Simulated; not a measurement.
# Br2Li2F4H8, BLYP: a self-consistent calculation at fixed positions

Program: an electronic-structure code (development build), plane waves with its own PAW datasets. The cell is a known structure type with other elements put in, then strained and with its atoms displaced. It was generated, and needn't be a real material.

## Input

Lengths are in Å, energies in eV and positions fractional. Keys for the starting density, mixing and convergence are left out.

```yaml
crystal:
  lattice:
    - [5.511737, 0.000531, -0.005482]
    - [2.75222, 6.076951, -0.005301]
    - [0.916416, 2.830646, 5.956975]
  atoms:
    - { symbol: Br, position: [0.260545, 0.131765, 0.242185] }
    - { symbol: Br, position: [0.76565, 0.850742, 0.76346] }
    - { symbol: Li, position: [0.290418, 0.393066, 0.488263] }
    - { symbol: Li, position: [0.689051, 0.645652, 0.496647] }
    - { symbol: F, position: [0.99422, 0.718323, 0.299726] }
    - { symbol: F, position: [0.019569, 0.280357, 0.711114] }
    - { symbol: F, position: [0.588459, 0.485772, 0.282729] }
    - { symbol: F, position: [0.371775, 0.522839, 0.694439] }
    - { symbol: H, position: [0.984517, 0.855143, 0.316464] }
    - { symbol: H, position: [0.015424, 0.136184, 0.70031] }
    - { symbol: H, position: [0.800737, 0.359358, 0.318216] }
    - { symbol: H, position: [0.174888, 0.640584, 0.708254] }
    - { symbol: H, position: [0.57379, 0.625022, 0.147467] }
    - { symbol: H, position: [0.427314, 0.36296, 0.863271] }
    - { symbol: H, position: [0.984466, 0.784851, 0.125934] }
    - { symbol: H, position: [0.039783, 0.209872, 0.860424] }
kpoints:
  mp_grid: { grid: [4, 4, 3], shift: [0.0, 0.0, 0.0] }
magnetization:
  spin_polarized: false
scf:
  occupations: { method: tetrahedron }
  lower_state_search: "off"
hamiltonian:
  pseudopotentials: { kind: paw }
  xc: blyp
basis:
  ecutwfc: 420
```

## Result

- Free energy: -9357.7446 eV per cell, -584.8590 eV per atom (its zero depends on the PAW datasets)
- Valence electrons: 56
- k-points at the start of the run: 26
- Spin: not polarised

Electrons near each atom are the smooth valence density's integral over a sphere (radii in Å: Br 1.40, Li 1.40, F 0.96, H 0.66). The spheres may overlap, only waves up to 11 Å⁻¹ are summed, and the values aren't ionic charges.

| Atom | Electrons |
|---|---|
| Br 1 | 6.03 |
| Br 2 | 6.04 |
| Li 3 | 2.87 |
| Li 4 | 2.65 |
| F 5 | 6.94 |
| F 6 | 6.98 |
| F 7 | 6.90 |
| F 8 | 6.83 |
| H 9 | 1.06 |
| H 10 | 0.90 |
| H 11 | 0.73 |
| H 12 | 0.78 |
| H 13 | 1.06 |
| H 14 | 0.70 |
| H 15 | 0.84 |
| H 16 | 1.27 |

Long-wave Fourier components of the smooth valence density, as its integral over the cell times exp(-iG·r), in electrons:

| h k l | d, Å | Re | Im |
|---|---|---|---|
| 0 0 1 | 5.959 | -10.1 | -0.34 |
| 0 1 0 | 5.490 | -12.1 | 1.04 |
| 0 1 1 | 5.335 | 11.5 | -0.67 |
| 1 0 0 | 5.013 | 3.70 | -1.89 |
| 1 1 0 | 4.758 | -0.48 | 1.63 |
| 1 1 1 | 4.477 | -1.74 | -1.95 |
| 1 0 -1 | 3.947 | -1.24 | -1.04 |
| 1 0 1 | 3.733 | 1.47 | 2.78 |
| 0 1 -1 | 3.380 | 1.21 | -0.91 |
| 0 1 2 | 3.272 | 0.85 | 1.30 |
| 1 2 1 | 3.254 | 4.78 | 1.89 |
| 1 1 -1 | 3.249 | -0.61 | 0.28 |
| 1 -1 -1 | 3.163 | 19.4 | -0.99 |
| 1 -1 0 | 3.134 | 15.4 | 0.89 |

This state isn't known to be the ground state.
